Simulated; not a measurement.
# Pb2Ga4O8, PBE: a self-consistent calculation at fixed positions

Program: an electronic-structure code (development build), plane waves with its own PAW datasets. The cell is a slab in vacuum. It was generated, and needn't be a real material.

## Input

Lengths are in Å, energies in eV and positions fractional. Keys for the starting density, mixing and convergence are left out.

```yaml
crystal:
  lattice:
    - [5.219333, 0.0, 0.0]
    - [2.49111, 4.788531, 0.0]
    - [0.0, 0.0, 17.878593]
  atoms:
    - { symbol: Pb, position: [0.071486, 0.062758, 0.436406] }
    - { symbol: Pb, position: [0.080037, 0.923377, 0.193405] }
    - { symbol: Ga, position: [0.319308, 0.317708, 0.046609] }
    - { symbol: Ga, position: [0.661196, 0.614643, 0.102891] }
    - { symbol: Ga, position: [0.343636, 0.337362, 0.33417] }
    - { symbol: Ga, position: [0.699296, 0.63498, 0.293684] }
    - { symbol: O, position: [0.606718, 0.382241, 0.041051] }
    - { symbol: O, position: [0.021541, 0.618598, 0.102695] }
    - { symbol: O, position: [0.717509, 0.335089, 0.341806] }
    - { symbol: O, position: [0.080685, 0.621672, 0.287277] }
    - { symbol: O, position: [0.368722, 0.986089, 0.079077] }
    - { symbol: O, position: [0.398846, 0.96939, 0.309285] }
    - { symbol: O, position: [0.241256, 0.340662, 0.432612] }
    - { symbol: O, position: [0.541045, 0.635781, 0.201464] }
kpoints:
  mp_grid: { grid: [4, 4, 1], shift: [0.0, 0.5, 0.0] }
magnetization:
  spin_polarized: false
scf:
  occupations: { method: fermi_dirac }
  lower_state_search: "off"
hamiltonian:
  pseudopotentials: { kind: paw }
  xc: pbe
basis:
  ecutwfc: 420
```

## Result

- Free energy: -43484.0209 eV per cell, -3106.0015 eV per atom (its zero depends on the PAW datasets)
- Energy extrapolated to zero smearing: -43484.0209 eV per cell
- Valence electrons: 128
- k-points at the start of the run: 8
- Spin: not polarised

Electrons near each atom are the smooth valence density's integral over a sphere (radii in Å: Pb 1.40, Ga 1.40, O 0.95). The spheres may overlap, only waves up to 11 Å⁻¹ are summed, and the values aren't ionic charges.

| Atom | Electrons |
|---|---|
| Pb 1 | 11.94 |
| Pb 2 | 11.91 |
| Ga 3 | 13.21 |
| Ga 4 | 13.18 |
| Ga 5 | 13.34 |
| Ga 6 | 13.40 |
| O 7 | 5.79 |
| O 8 | 5.65 |
| O 9 | 5.71 |
| O 10 | 5.76 |
| O 11 | 5.70 |
| O 12 | 5.72 |
| O 13 | 5.67 |
| O 14 | 5.78 |

Long-wave Fourier components of the smooth valence density, as the integral over the cell of the density times exp(-iG·r), in electrons:

| h k l | d, Å | Re | Im |
|---|---|---|---|
| 0 0 1 | 17.879 | 10.1 | -85.4 |
| 0 0 2 | 8.939 | -6.52 | -1.08 |
| 0 0 3 | 5.960 | 19.5 | -28.2 |
| 0 1 0 | 4.788 | -16.9 | -2.87 |
| 1 0 0 | 4.630 | -9.41 | -14.7 |
| 0 1 1 | 4.625 | -3.17 | 22.6 |
| 0 1 -1 | 4.625 | -19.8 | -1.45 |
| 1 1 0 | 4.535 | -5.18 | -12.1 |
| 1 0 1 | 4.482 | -19.0 | 11.5 |
| 1 0 -1 | 4.482 | -8.95 | -0.23 |
| 0 0 4 | 4.470 | -7.02 | -29.4 |
| 1 1 1 | 4.396 | -13.8 | 3.35 |
| 1 1 -1 | 4.396 | 7.41 | -1.77 |
| 0 1 2 | 4.221 | 22.7 | -21.7 |

This state isn't known to be the ground state.
